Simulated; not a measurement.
# Cl4Se4Nb2, PBE +U: a self-consistent calculation at fixed positions

Program: an electronic-structure code (development build), plane waves with its own PAW datasets. The cell is strained, with displaced atoms. It was generated, and needn't be a real material.

## Input

Lengths are in Å, energies in eV and positions fractional. Keys for the starting density, mixing and convergence are left out.

```yaml
crystal:
  lattice:
    - [6.522971, 0.114745, 0.050605]
    - [-3.153728, 5.596251, -0.041779]
    - [-2.631198, 1.700888, 6.395492]
  atoms:
    - { symbol: Cl, position: [0.5742, 0.356169, 0.215585] }
    - { symbol: Cl, position: [0.418718, 0.656598, 0.78477] }
    - { symbol: Se, position: [0.916175, 0.104657, 0.680945] }
    - { symbol: Se, position: [0.077001, 0.898589, 0.331491] }
    - { symbol: Cl, position: [0.148161, 0.499001, 0.226146] }
    - { symbol: Cl, position: [0.833503, 0.476018, 0.781546] }
    - { symbol: Se, position: [0.260388, 0.040674, 0.874527] }
    - { symbol: Se, position: [0.716988, 0.928914, 0.146608] }
    - { symbol: Nb, position: [0.119509, 0.256723, 0.989784] }
    - { symbol: Nb, position: [0.860561, 0.744658, 0.001867] }
kpoints:
  mp_grid: { grid: [3, 4, 3], shift: [0.5, 0.5, 0.5] }
magnetization:
  spin_polarized: true
scf:
  occupations: { method: fermi_dirac }
hamiltonian:
  pseudopotentials: { kind: paw }
  xc: pbe
  hubbard:
    projectors: all-electron-ortho-atomic
    sites:
      - { species: Nb, l: d, u_eff: 1.1 }
      - { species: Cl, l: p, u_eff: 0.0 }
    v: [{ species: [Nb, Cl], l: [d, p], v: 1.13, r_cut: 3.078 }]
basis:
  ecutwfc: 420
```

## Result

- Free energy: -35306.3192 eV per cell, -3530.6319 eV per atom (its zero depends on the PAW datasets)
- Energy extrapolated to zero smearing: -35306.3158 eV per cell
- Valence electrons: 118
- k-points at the start of the run: 18
- Spin: collinear, with every site's spin moment under 0.01 μB

Electrons near each atom are the smooth valence density's integral over a sphere (radii in Å: Cl 1.28, Se 1.40, Nb 1.40). The spheres may overlap, only waves up to 11 Å⁻¹ are summed, and the values aren't ionic charges.

| Atom | Electrons |
|---|---|
| Cl 1 | 6.21 |
| Cl 2 | 6.21 |
| Se 3 | 15.24 |
| Se 4 | 15.13 |
| Cl 5 | 6.21 |
| Cl 6 | 6.23 |
| Se 7 | 15.19 |
| Se 8 | 15.16 |
| Nb 9 | 11.47 |
| Nb 10 | 11.46 |

Long-wave Fourier components of the smooth valence density, as its integral over the cell times exp(-iG·r), in electrons:

| h k l | d, Å | Re | Im |
|---|---|---|---|
| 0 0 1 | 6.421 | 32.4 | -0.27 |
| 1 0 0 | 5.603 | 31.4 | 1.30 |
| 0 1 0 | 5.457 | 29.6 | 1.64 |
| 1 -1 -1 | 5.186 | 16.7 | 1.80 |
| 1 -1 0 | 5.014 | 25.8 | 1.37 |
| 0 1 1 | 4.822 | 17.6 | 0.81 |
| 1 0 -1 | 4.763 | -5.77 | -1.91 |
| 1 0 1 | 3.831 | 3.83 | 1.36 |
| 0 1 -1 | 3.710 | -10.5 | 0.31 |
| 1 -1 -2 | 3.469 | -29.5 | -4.66 |
| 1 -1 1 | 3.317 | 5.24 | -1.41 |
| 1 1 0 | 3.313 | 4.61 | -2.80 |
| 2 -1 -1 | 3.244 | 6.15 | 0.65 |
| 0 0 2 | 3.211 | -16.0 | 2.58 |

This state isn't known to be the ground state.
